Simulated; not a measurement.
# HfMoCl6, r2SCAN +U with spin-orbit coupling: a self-consistent calculation at fixed positions

Program: an electronic-structure code (development build), plane waves with its own PAW datasets. The cell is a crystal's, with a point defect. It was generated, and needn't be a real material.

## Input

Lengths are in Å, energies in eV and positions fractional. Keys for the starting density, mixing and convergence are left out.

```yaml
crystal:
  lattice:
    - [3.180726, 5.087956, -0.19809]
    - [2.954211, -4.946352, 0.025784]
    - [4.329551, 0.233594, -5.818155]
  atoms:
    - { symbol: Hf, position: [0.202587, 0.888668, 0.999227] }
    - { symbol: Mo, position: [0.842462, 0.092431, 0.032155], spin: 2, spin_axis: [-0.15723, -0.24351, 0.95707] }
    - { symbol: Cl, position: [0.658597, 0.360567, 0.822861] }
    - { symbol: Cl, position: [0.697096, 0.355477, 0.180825] }
    - { symbol: Cl, position: [0.383652, 0.68972, 0.228673] }
    - { symbol: Cl, position: [0.338276, 0.615645, 0.81604] }
    - { symbol: Cl, position: [0.003596, 0.041971, 0.710939] }
    - { symbol: Cl, position: [0.969151, 0.992742, 0.329506] }
kpoints:
  mp_grid: { grid: [4, 4, 3], shift: [0.0, 0.5, 0.5] }
magnetization:
  noncollinear: true
  spin_orbit: true
scf:
  occupations: { method: gaussian, width: 0.0616 }
hamiltonian:
  pseudopotentials: { kind: paw_fr }
  xc: r2scan
  hubbard:
    projectors: all-electron-ortho-atomic
    sites: [{ species: Mo, l: d, u_eff: 0.64 }]
total_charge: 1
basis:
  ecutwfc: 500
```

## Result

- Free energy: -27185.0993 eV per cell, -3398.1374 eV per atom (its zero depends on the PAW datasets)
- Energy extrapolated to zero smearing: -27185.0993 eV per cell
- Valence electrons: 81
- k-points at the start of the run: 48
- Spin: spinor wavefunctions
- Total spin moment of the cell: about (-0.5, -0.7, 2.9) μB

Electrons near each atom are the smooth valence density's integral over a sphere (radii in Å: Hf 1.40, Mo 1.40, Cl 1.28). The spheres may overlap, only waves up to 11 Å⁻¹ are summed, and the values aren't ionic charges. The spin moments are the program's own, under a smooth weight round each atom that overlaps its neighbours', so an atom can show some of a neighbour's spin and they needn't add up to the total.

| Atom | Electrons | Spin moment (x, y, z), μB |
|---|---|---|
| Hf 1 | 23.77 | -0.03, -0.04, 0.17 |
| Mo 2 | 12.76 | -0.26, -0.40, 1.58 |
| Cl 3 | 6.31 | 0.00, 0.00, 0.01 |
| Cl 4 | 6.31 | -0.01, -0.02, 0.06 |
| Cl 5 | 6.44 | -0.03, -0.05, 0.19 |
| Cl 6 | 6.28 | -0.01, -0.01, 0.06 |
| Cl 7 | 6.23 | -0.02, -0.02, 0.10 |
| Cl 8 | 6.17 | -0.01, -0.01, 0.04 |

Eigenvalues of the Hubbard occupation matrices (spin and orbital together):

- Mo 2 4d: 0.16 0.20 0.21 0.29 0.36 0.37 0.41 0.79 0.93 0.97

Long-wave Fourier components of the smooth valence density, as its integral over the cell times exp(-iG·r), in electrons:

| h k l | d, Å | Re | Im |
|---|---|---|---|
| 0 0 1 | 5.690 | 37.6 | -2.16 |
| 1 0 1 | 5.207 | 8.92 | -10.8 |
| 1 -1 0 | 5.009 | -5.19 | -6.32 |
| 0 1 1 | 4.955 | 18.5 | 3.60 |
| 1 0 0 | 4.357 | 10.8 | -9.21 |
| 0 1 0 | 4.328 | 22.2 | 6.90 |
| 1 -1 1 | 3.846 | -11.0 | -8.51 |
| 1 -1 -1 | 3.680 | -14.6 | -12.6 |
| 1 0 2 | 3.474 | 15.0 | -13.2 |
| 0 1 2 | 3.337 | 17.8 | 4.03 |
| 2 -1 1 | 2.978 | -22.0 | 5.97 |
| 1 1 1 | 2.976 | 22.5 | -7.86 |
| 1 1 2 | 2.944 | 5.02 | -3.83 |
| 0 0 2 | 2.845 | 9.70 | 0.05 |

This state isn't known to be the ground state.
